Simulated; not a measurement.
# NiGa, PBE: a self-consistent calculation at fixed positions

Program: an electronic-structure code (development build), plane waves with its own PAW datasets. The cell is strained, with displaced atoms. It was generated, and needn't be a real material.

## Input

Lengths are in Å, energies in eV and positions fractional. Keys for the starting density, mixing and convergence are left out.

```yaml
crystal:
  lattice:
    - [2.934846, 0.001964, 0.008534]
    - [0.001964, 2.936372, 0.002873]
    - [0.008534, 0.002873, 2.949083]
  atoms:
    - { symbol: Ni, position: [0.49883, 0.529284, 0.514875] }
    - { symbol: Ga, position: [0.960137, 0.974149, 0.989694] }
kpoints:
  mp_grid: { grid: [6, 6, 6], shift: [0.0, 0.0, 0.5] }
magnetization:
  spin_polarized: false
scf:
  occupations: { method: methfessel_paxton, width: 0.1214 }
  lower_state_search: "off"
hamiltonian:
  pseudopotentials: { kind: paw }
  xc: pbe
basis:
  ecutwfc: 420
```

## Result

- Free energy: -9623.3361 eV per cell, -4811.6680 eV per atom (its zero depends on the PAW datasets)
- Energy extrapolated to zero smearing: -9623.3355 eV per cell
- Valence electrons: 31
- k-points at the start of the run: 108
- Spin: not polarised

Electrons near each atom are the smooth valence density's integral over a sphere (radii in Å: Ni 1.38, Ga 1.40). The spheres may overlap, only waves up to 11 Å⁻¹ are summed, and the values aren't ionic charges.

| Atom | Electrons |
|---|---|
| Ni 1 | 17.91 |
| Ga 2 | 12.40 |

Long-wave Fourier components of the smooth valence density, as its integral over the cell times exp(-iG·r), in electrons:

| h k l | d, Å | Re | Im |
|---|---|---|---|
| 0 0 1 | 2.949 | -4.50 | 1.86 |
| 0 1 0 | 2.936 | -4.43 | 3.96 |
| 1 0 0 | 2.935 | -4.82 | 2.15 |
| 1 0 1 | 2.086 | 17.6 | 1.28 |
| 0 1 1 | 2.083 | 17.3 | -1.36 |
| 0 1 -1 | 2.079 | 17.8 | -0.28 |
| 1 1 0 | 2.077 | 17.1 | 0.96 |
| 1 -1 0 | 2.074 | 17.7 | 2.68 |
| 1 0 -1 | 2.074 | 17.7 | 2.40 |
| 1 1 1 | 1.703 | -3.33 | 5.21 |
| 1 -1 1 | 1.699 | -3.00 | 0.04 |
| 1 -1 -1 | 1.694 | -2.60 | -2.39 |
| 1 1 -1 | 1.694 | -3.29 | 2.81 |
| 0 0 2 | 1.474 | 12.8 | -0.74 |

This state isn't known to be the ground state.
